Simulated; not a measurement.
# Cs6H6, a composed functional: a self-consistent calculation at fixed positions

Program: an electronic-structure code (development build), plane waves with its own PAW datasets. The cell is a slab in vacuum. It was generated, and needn't be a real material.

## Input

Lengths are in Å, energies in eV and positions fractional. Keys for the starting density, mixing and convergence are left out.

```yaml
crystal:
  lattice:
    - [6.325681, 0.0, 0.0]
    - [0.11054, 4.609704, 0.0]
    - [0.0, 0.0, 27.93916344]
  atoms:
    - { symbol: Cs, position: [0.23824, 0.261787, 0.31480406] }
    - { symbol: Cs, position: [0.718308, 0.719757, 0.38846273] }
    - { symbol: Cs, position: [0.205535, 0.216532, 0.45058103] }
    - { symbol: Cs, position: [0.760365, 0.690441, 0.54000263] }
    - { symbol: Cs, position: [0.268385, 0.241277, 0.61614274] }
    - { symbol: Cs, position: [0.671928, 0.665256, 0.69126973] }
    - { symbol: H, position: [0.738665, 0.207195, 0.30423245] }
    - { symbol: H, position: [0.264034, 0.740352, 0.39171079] }
    - { symbol: H, position: [0.698288, 0.194036, 0.45362532] }
    - { symbol: H, position: [0.212278, 0.698894, 0.52888049] }
    - { symbol: H, position: [0.733573, 0.176318, 0.6147385] }
    - { symbol: H, position: [0.193709, 0.675441, 0.69576756] }
kpoints:
  mp_grid: { grid: [3, 4, 1], shift: [0.0, 0.5, 0.0] }
magnetization:
  spin_polarized: false
scf:
  occupations: { method: fermi_dirac }
  lower_state_search: "off"
hamiltonian:
  pseudopotentials: { kind: paw }
  xc:
    exchange: { pbe: { weight: 1.0, kappa: 1.162, mu: 0.1323 } }
    correlation: lda
efield:
  axis: 3
  dipole_correction: true
  amplitude: 0.202
basis:
  ecutwfc: 420
```

## Result

- Free energy: -33998.6882 eV per cell, -2833.2240 eV per atom (its zero depends on the PAW datasets)
- Energy extrapolated to zero smearing: -33998.6882 eV per cell
- Valence electrons: 60
- k-points at the start of the run: 6
- Spin: not polarised

Electrons near each atom are the smooth valence density's integral over a sphere (radii in Å: Cs 1.40, H 0.66). The spheres may overlap, only waves up to 11 Å⁻¹ are summed, and the values aren't ionic charges.

| Atom | Electrons |
|---|---|
| Cs 1 | 6.69 |
| Cs 2 | 6.71 |
| Cs 3 | 6.72 |
| Cs 4 | 6.70 |
| Cs 5 | 6.70 |
| Cs 6 | 6.69 |
| H 7 | 0.59 |
| H 8 | 0.63 |
| H 9 | 0.62 |
| H 10 | 0.61 |
| H 11 | 0.62 |
| H 12 | 0.59 |

Long-wave Fourier components of the smooth valence density, as its integral over the cell times exp(-iG·r), in electrons:

| h k l | d, Å | Re | Im |
|---|---|---|---|
| 0 0 1 | 27.939 | -41.3 | -0.32 |
| 0 0 2 | 13.970 | 5.17 | 1.44 |
| 0 0 3 | 9.313 | 13.8 | -2.44 |
| 0 0 4 | 6.985 | -7.56 | 1.99 |
| 1 0 0 | 6.324 | -2.39 | -0.55 |
| 1 0 1 | 6.168 | -4.47 | -2.58 |
| 1 0 -1 | 6.168 | 5.45 | 2.94 |
| 1 0 2 | 5.761 | 5.32 | 2.88 |
| 1 0 -2 | 5.761 | 0.62 | -1.25 |
| 0 0 5 | 5.588 | -3.43 | -0.52 |
| 1 0 3 | 5.232 | -0.55 | -0.92 |
| 1 0 -3 | 5.232 | -7.77 | -2.70 |
| 1 0 4 | 4.688 | -0.05 | -0.28 |
| 1 0 -4 | 4.688 | 4.82 | 3.87 |

This state isn't known to be the ground state.
